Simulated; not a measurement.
# N2OC, a composed functional: a self-consistent calculation at fixed positions

Program: an electronic-structure code (development build), plane waves with its own PAW datasets. The system is an isolated atom, molecule or cluster in a periodic box.

## Input

Lengths are in Å, energies in eV and positions fractional. Keys for the starting density, mixing and convergence are left out.

```yaml
crystal:
  lattice:
    - [9.24675, 0.0, 0.0]
    - [0.0, 10.078438, 0.0]
    - [0.0, 0.0, 7.972166]
  atoms:
    - { symbol: "N", position: [0.451363397, 0.410209917, 0.512362373] }
    - { symbol: "N", position: [0.418702782, 0.525992562, 0.506857175] }
    - { symbol: O, position: [0.51312911, 0.615849226, 0.485644651] }
    - { symbol: C, position: [0.581297218, 0.384150774, 0.514355349] }
kpoints:
  mp_grid: { grid: [1, 1, 1], shift: [0, 0, 0] }
magnetization:
  spin_polarized: false
scf:
  occupations: { method: gaussian, width: 0.0178 }
hamiltonian:
  pseudopotentials: { kind: paw }
  xc: { preset: r2scan0, exx: 0.309 }
basis:
  ecutwfc: 500
```

## Result

- Free energy: -1579.1144 eV per cell, -394.7786 eV per atom (its zero depends on the PAW datasets)
- Valence electrons: 20
- k-points at the start of the run: 1
- Spin: not polarised

Electrons near each atom are the smooth valence density's integral over a sphere (radii in Å: N 1.02, O 0.95, C 1.06). The spheres may overlap, only waves up to 11 Å⁻¹ are summed, and the values aren't ionic charges.

| Atom | Electrons |
|---|---|
| N 1 | 6.02 |
| N 2 | 6.00 |
| O 3 | 5.86 |
| C 4 | 4.04 |

Long-wave Fourier components of the smooth valence density, as its integral over the cell times exp(-iG·r), in electrons:

| h k l | d, Å | Re | Im |
|---|---|---|---|
| 0 1 0 | 10.078 | -15.9 | -0.24 |
| 1 0 0 | 9.247 | -17.6 | -1.48 |
| 0 0 1 | 7.972 | -18.7 | 0.37 |
| 1 1 0 | 6.814 | 14.4 | 1.58 |
| 1 -1 0 | 6.814 | 13.4 | 1.92 |
| 0 1 1 | 6.253 | 15.6 | -0.20 |
| 0 1 -1 | 6.253 | 14.1 | 0.48 |
| 1 0 1 | 6.038 | 16.6 | 1.17 |
| 1 0 -1 | 6.038 | 16.4 | 1.67 |
| 1 1 1 | 5.180 | -14.3 | -1.09 |
| 1 1 -1 | 5.180 | -12.7 | -1.77 |
| 1 -1 1 | 5.180 | -12.1 | -1.76 |
| 1 -1 -1 | 5.180 | -13.2 | -2.05 |
| 0 2 0 | 5.039 | 6.59 | 0.20 |

This state isn't known to be the ground state.
